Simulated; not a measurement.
# CdN3O6Rb, PBE: a self-consistent calculation at fixed positions

Program: an electronic-structure code (development build), plane waves with its own PAW datasets. The cell is a slab in vacuum. It was generated, and needn't be a real material.

## Input

Lengths are in Å, energies in eV and positions fractional. Keys for the starting density, mixing and convergence are left out.

```yaml
crystal:
  lattice:
    - [5.283277, 0.0, 0.0]
    - [0.11049, -5.236895, 0.0]
    - [0.0, 0.0, 21.20866951]
  atoms:
    - { symbol: Cd, position: [0.042532, 0.031674, 0.53543727] }
    - { symbol: "N", position: [0.469337, 0.046971, 0.54640357] }
    - { symbol: "N", position: [0.084275, 0.032753, 0.40459057] }
    - { symbol: "N", position: [0.03222, 0.449989, 0.55505444] }
    - { symbol: O, position: [0.591909, 0.053986, 0.49703382] }
    - { symbol: O, position: [0.075657, 0.840207, 0.42880008] }
    - { symbol: O, position: [0.836516, 0.588233, 0.55174545] }
    - { symbol: O, position: [0.580981, 0.062603, 0.59540944] }
    - { symbol: O, position: [0.063822, 0.225391, 0.43201538] }
    - { symbol: O, position: [0.261549, 0.587359, 0.55198367] }
    - { symbol: Rb, position: [0.560832, 0.544261, 0.41876054] }
kpoints:
  mp_grid: { grid: [4, 4, 1], shift: [0.0, 0.0, 0.0] }
magnetization:
  spin_polarized: false
scf:
  occupations: { method: fermi_dirac }
hamiltonian:
  pseudopotentials: { kind: paw }
  xc: pbe
basis:
  ecutwfc: 420
```

## Result

- Free energy: -16068.2915 eV per cell, -1460.7538 eV per atom (its zero depends on the PAW datasets)
- Energy extrapolated to zero smearing: -16068.2913 eV per cell
- Valence electrons: 80
- k-points at the start of the run: 10
- Spin: not polarised

Electrons near each atom are the smooth valence density's integral over a sphere (radii in Å: Cd 1.40, N 1.02, O 0.95, Rb 1.40). The spheres may overlap, only waves up to 11 Å⁻¹ are summed, and the values aren't ionic charges.

| Atom | Electrons |
|---|---|
| Cd 1 | 18.65 |
| N 2 | 6.33 |
| N 3 | 6.89 |
| N 4 | 5.56 |
| O 5 | 6.02 |
| O 6 | 6.26 |
| O 7 | 5.90 |
| O 8 | 6.02 |
| O 9 | 6.17 |
| O 10 | 5.63 |
| Rb 11 | 7.43 |

Long-wave Fourier components of the smooth valence density, as its integral over the cell times exp(-iG·r), in electrons:

| h k l | d, Å | Re | Im |
|---|---|---|---|
| 0 0 1 | 21.209 | -73.5 | 2.52 |
| 0 0 2 | 10.604 | 55.9 | -5.90 |
| 0 0 3 | 7.070 | -32.5 | 10.4 |
| 0 0 4 | 5.302 | 9.48 | -15.6 |
| 1 0 0 | 5.282 | 17.0 | -5.81 |
| 0 1 0 | 5.237 | 19.3 | -4.01 |
| 1 0 1 | 5.125 | -18.1 | 4.04 |
| 1 0 -1 | 5.125 | -14.7 | 6.88 |
| 0 1 1 | 5.084 | -17.1 | 6.07 |
| 0 1 -1 | 5.084 | -19.1 | 1.42 |
| 1 0 2 | 4.728 | 16.8 | -3.02 |
| 1 0 -2 | 4.728 | 11.9 | -5.87 |
| 0 1 2 | 4.696 | 13.5 | -7.15 |
| 0 1 -2 | 4.696 | 16.6 | 1.02 |

This state isn't known to be the ground state.
